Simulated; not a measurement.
# HoF2, a composed functional: a self-consistent calculation at fixed positions

Program: an electronic-structure code (development build), plane waves with its own PAW datasets. The system is an isolated atom, molecule or cluster in a periodic box.

## Input

Lengths are in Å, energies in eV and positions fractional. Keys for the starting density, mixing and convergence are left out.

```yaml
crystal:
  lattice:
    - [9.135493, 0.0, 0.0]
    - [0.0, 9.995574, 0.0]
    - [0.0, 0.0, 9.207331]
  atoms:
    - { symbol: Ho, position: [0.590464976, 0.575191191, 0.571658234], spin: 4 }
    - { symbol: F, position: [0.409535024, 0.625703911, 0.406339746] }
    - { symbol: F, position: [0.484457381, 0.374296089, 0.593660254] }
kpoints:
  mp_grid: { grid: [1, 1, 1], shift: [0.0, 0.0, 0.0] }
magnetization:
  spin_polarized: true
scf:
  occupations: { method: cold, width: 0.1435 }
hamiltonian:
  pseudopotentials: { kind: paw }
  xc: { exchange: r2scan, correlation: pbesol }
total_charge: 1
basis:
  ecutwfc: 500
```

## Result

- Free energy: -12961.4606 eV per cell, -4320.4869 eV per atom (its zero depends on the PAW datasets)
- Energy extrapolated to zero smearing: -12961.4606 eV per cell
- Valence electrons: 34
- k-points at the start of the run: 1
- Spin: collinear
- Total spin moment of the cell: about 4.0 μB

Electrons near each atom are the smooth valence density's integral over a sphere (radii in Å: Ho 1.40, F 0.96). The spheres may overlap, only waves up to 11 Å⁻¹ are summed, and the values aren't ionic charges. The spin moments are the program's own, from other spheres that don't overlap.

| Atom | Electrons | Spin moment, μB |
|---|---|---|
| Ho 1 | 18.44 | 3.83 |
| F 2 | 6.61 | 0.06 |
| F 3 | 6.63 | 0.04 |

Long-wave Fourier components of the smooth valence density, as its integral over the cell times exp(-iG·r), in electrons:

| h k l | d, Å | Re | Im |
|---|---|---|---|
| 0 1 0 | 9.996 | -26.7 | 8.35 |
| 0 0 1 | 9.207 | -28.5 | 7.94 |
| 1 0 0 | 9.136 | -28.8 | 5.22 |
| 0 1 1 | 6.772 | 24.5 | -14.2 |
| 0 1 -1 | 6.772 | 20.4 | -0.40 |
| 1 1 0 | 6.743 | 20.4 | -11.3 |
| 1 -1 0 | 6.743 | 24.5 | 0.73 |
| 1 0 1 | 6.485 | 18.3 | -11.8 |
| 1 0 -1 | 6.485 | 29.9 | 2.21 |
| 1 1 1 | 5.440 | -14.4 | 12.6 |
| 1 1 -1 | 5.440 | -19.6 | 7.60 |
| 1 -1 1 | 5.440 | -14.0 | 8.91 |
| 1 -1 -1 | 5.440 | -27.7 | -9.97 |
| 0 2 0 | 4.998 | 9.74 | -13.5 |

This state isn't known to be the ground state.
